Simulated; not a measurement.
# O7Be4Te, LDA: a self-consistent calculation at fixed positions

Program: an electronic-structure code (development build), plane waves with its own PAW datasets. The cell is strained, with displaced atoms. It was generated, and needn't be a real material.

## Input

Lengths are in Å, energies in eV and positions fractional. Keys for the starting density, mixing and convergence are left out.

```yaml
crystal:
  lattice:
    - [0.003328, 3.90027, 3.905732]
    - [3.896909, 0.003387, 3.905673]
    - [3.899312, 3.902615, 0.000983]
  atoms:
    - { symbol: O, position: [0.763387, 0.738217, 0.751188] }
    - { symbol: O, position: [0.741882, 0.268412, 0.240285] }
    - { symbol: O, position: [0.762967, 0.248486, 0.741096] }
    - { symbol: O, position: [0.238595, 0.744327, 0.742575] }
    - { symbol: O, position: [0.257105, 0.747599, 0.259427] }
    - { symbol: O, position: [0.73871, 0.743214, 0.248453] }
    - { symbol: O, position: [0.25997, 0.23793, 0.752048] }
    - { symbol: Be, position: [0.630491, 0.626796, 0.622614] }
    - { symbol: Be, position: [0.127987, 0.615079, 0.615093] }
    - { symbol: Be, position: [0.62625, 0.631039, 0.122725] }
    - { symbol: Be, position: [0.633021, 0.11354, 0.639578] }
    - { symbol: Te, position: [0.990812, 0.009352, 0.001186] }
kpoints:
  mp_grid: { grid: [4, 4, 4], shift: [0.0, 0.0, 0.0] }
magnetization:
  spin_polarized: false
scf:
  occupations: { method: fermi_dirac }
  lower_state_search: "off"
hamiltonian:
  pseudopotentials: { kind: paw }
  xc: lda
basis:
  ecutwfc: 420
```

## Result

- Free energy: -11075.3008 eV per cell, -922.9417 eV per atom (its zero depends on the PAW datasets)
- Energy extrapolated to zero smearing: -11075.2968 eV per cell
- Valence electrons: 66
- k-points at the start of the run: 36
- Spin: not polarised

Electrons near each atom are the smooth valence density's integral over a sphere (radii in Å: O 0.95, Be 1.31, Te 1.40). The spheres may overlap, only waves up to 11 Å⁻¹ are summed, and the values aren't ionic charges.

| Atom | Electrons |
|---|---|
| O 1 | 5.87 |
| O 2 | 5.78 |
| O 3 | 5.82 |
| O 4 | 5.73 |
| O 5 | 5.77 |
| O 6 | 5.78 |
| O 7 | 5.79 |
| Be 8 | 3.59 |
| Be 9 | 4.28 |
| Be 10 | 4.46 |
| Be 11 | 3.65 |
| Te 12 | 14.86 |

Long-wave Fourier components of the smooth valence density, as the integral over the cell of the density times exp(-iG·r), in electrons:

| h k l | d, Å | Re | Im |
|---|---|---|---|
| 1 1 1 | 4.507 | 8.44 | -6.90 |
| 0 0 1 | 4.505 | 10.1 | 6.64 |
| 1 0 0 | 4.502 | 10.5 | 7.35 |
| 0 1 0 | 4.502 | 9.36 | 6.15 |
| 1 1 0 | 3.905 | 15.7 | -0.92 |
| 1 0 1 | 3.900 | 15.6 | 2.94 |
| 0 1 1 | 3.896 | 15.9 | -0.50 |
| 2 1 1 | 2.760 | 4.16 | 1.49 |
| 0 1 -1 | 2.759 | 4.11 | -1.60 |
| 1 2 1 | 2.759 | 4.37 | -1.95 |
| 1 1 2 | 2.758 | 4.29 | -0.35 |
| 1 0 -1 | 2.758 | 4.13 | -0.35 |
| 1 -1 0 | 2.754 | 4.14 | -0.30 |
| 2 2 1 | 2.355 | 7.34 | 3.43 |

This state isn't known to be the ground state.
